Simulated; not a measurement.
# V2Sb2Na2O10, r2SCAN: a self-consistent calculation at fixed positions

Program: an electronic-structure code (development build), plane waves with its own PAW datasets. The cell is a known structure type with other elements put in, at an estimated volume. It was generated, and needn't be a real material.

## Input

Lengths are in Å, energies in eV and positions fractional. Keys for the starting density, mixing and convergence are left out.

```yaml
crystal:
  lattice:
    - [6.754161, 0.0, 0.0]
    - [0.0, 8.755397, 0.0]
    - [-3.141343, 0.0, 6.66452]
  atoms:
    - { symbol: V, position: [0.7464, 0.2617, 0.0285] }
    - { symbol: V, position: [0.2536, 0.7617, 0.9715] }
    - { symbol: Sb, position: [0.2495, 0.4344, 0.2487] }
    - { symbol: Sb, position: [0.7505, 0.9344, 0.7513] }
    - { symbol: Na, position: [0.2473, 0.4129, 0.7167] }
    - { symbol: Na, position: [0.7527, 0.9129, 0.2833] }
    - { symbol: O, position: [0.7486, 0.1793, 0.7472] }
    - { symbol: O, position: [0.2514, 0.6793, 0.2528] }
    - { symbol: O, position: [0.8479, 0.0392, 0.1301] }
    - { symbol: O, position: [0.1521, 0.5392, 0.8699] }
    - { symbol: O, position: [0.0612, 0.3282, 0.0919] }
    - { symbol: O, position: [0.9388, 0.8282, 0.9081] }
    - { symbol: O, position: [0.6439, 0.463, 0.8664] }
    - { symbol: O, position: [0.3561, 0.963, 0.1336] }
    - { symbol: O, position: [0.4282, 0.1793, 0.8994] }
    - { symbol: O, position: [0.5718, 0.6793, 0.1006] }
kpoints:
  mp_grid: { grid: [3, 2, 3], shift: [0.5, 0.5, 0.0] }
magnetization:
  spin_polarized: false
scf:
  occupations: { method: fermi_dirac, width: 0.1484 }
  lower_state_search: "off"
hamiltonian:
  pseudopotentials: { kind: paw }
  xc: r2scan
basis:
  ecutwfc: 500
```

## Result

- Free energy: -27473.5888 eV per cell, -1717.0993 eV per atom (its zero depends on the PAW datasets)
- Energy extrapolated to zero smearing: -27473.2495 eV per cell
- Valence electrons: 134
- k-points at the start of the run: 5
- Spin: not polarised

Electrons near each atom are the smooth valence density's integral over a sphere (radii in Å: V 1.40, Sb 1.40, Na 1.40, O 0.95). The spheres may overlap, only waves up to 11 Å⁻¹ are summed, and the values aren't ionic charges.

| Atom | Electrons |
|---|---|
| V 1 | 11.92 |
| V 2 | 11.92 |
| Sb 3 | 13.99 |
| Sb 4 | 13.99 |
| Na 5 | 8.62 |
| Na 6 | 8.62 |
| O 7 | 5.46 |
| O 8 | 5.46 |
| O 9 | 5.51 |
| O 10 | 5.51 |
| O 11 | 5.98 |
| O 12 | 5.98 |
| O 13 | 5.35 |
| O 14 | 5.35 |
| O 15 | 5.36 |
| O 16 | 5.36 |

Long-wave Fourier components of the smooth valence density, as its integral over the cell times exp(-iG·r), in electrons:

| h k l | d, Å | Re | Im |
|---|---|---|---|
| 0 0 1 | 6.665 | 53.8 | 0.00 |
| 1 0 0 | 6.109 | -0.74 | 0.00 |
| 1 0 -1 | 5.938 | 16.3 | 0.00 |
| 0 1 1 | 5.303 | 5.55 | 3.24 |
| 0 1 -1 | 5.303 | -5.55 | -3.24 |
| 1 1 0 | 5.010 | 9.48 | 38.1 |
| 1 -1 0 | 5.010 | -9.48 | 38.1 |
| 1 1 -1 | 4.914 | 30.4 | -3.94 |
| 1 -1 -1 | 4.914 | -30.4 | -3.94 |
| 0 2 0 | 4.378 | 2.01 | 24.0 |
| 1 0 1 | 3.773 | -12.4 | 0.00 |
| 0 2 1 | 3.659 | -16.6 | 0.60 |
| 0 2 -1 | 3.659 | -16.6 | 0.60 |
| 1 0 -2 | 3.652 | -1.50 | 0.00 |

This state isn't known to be the ground state.
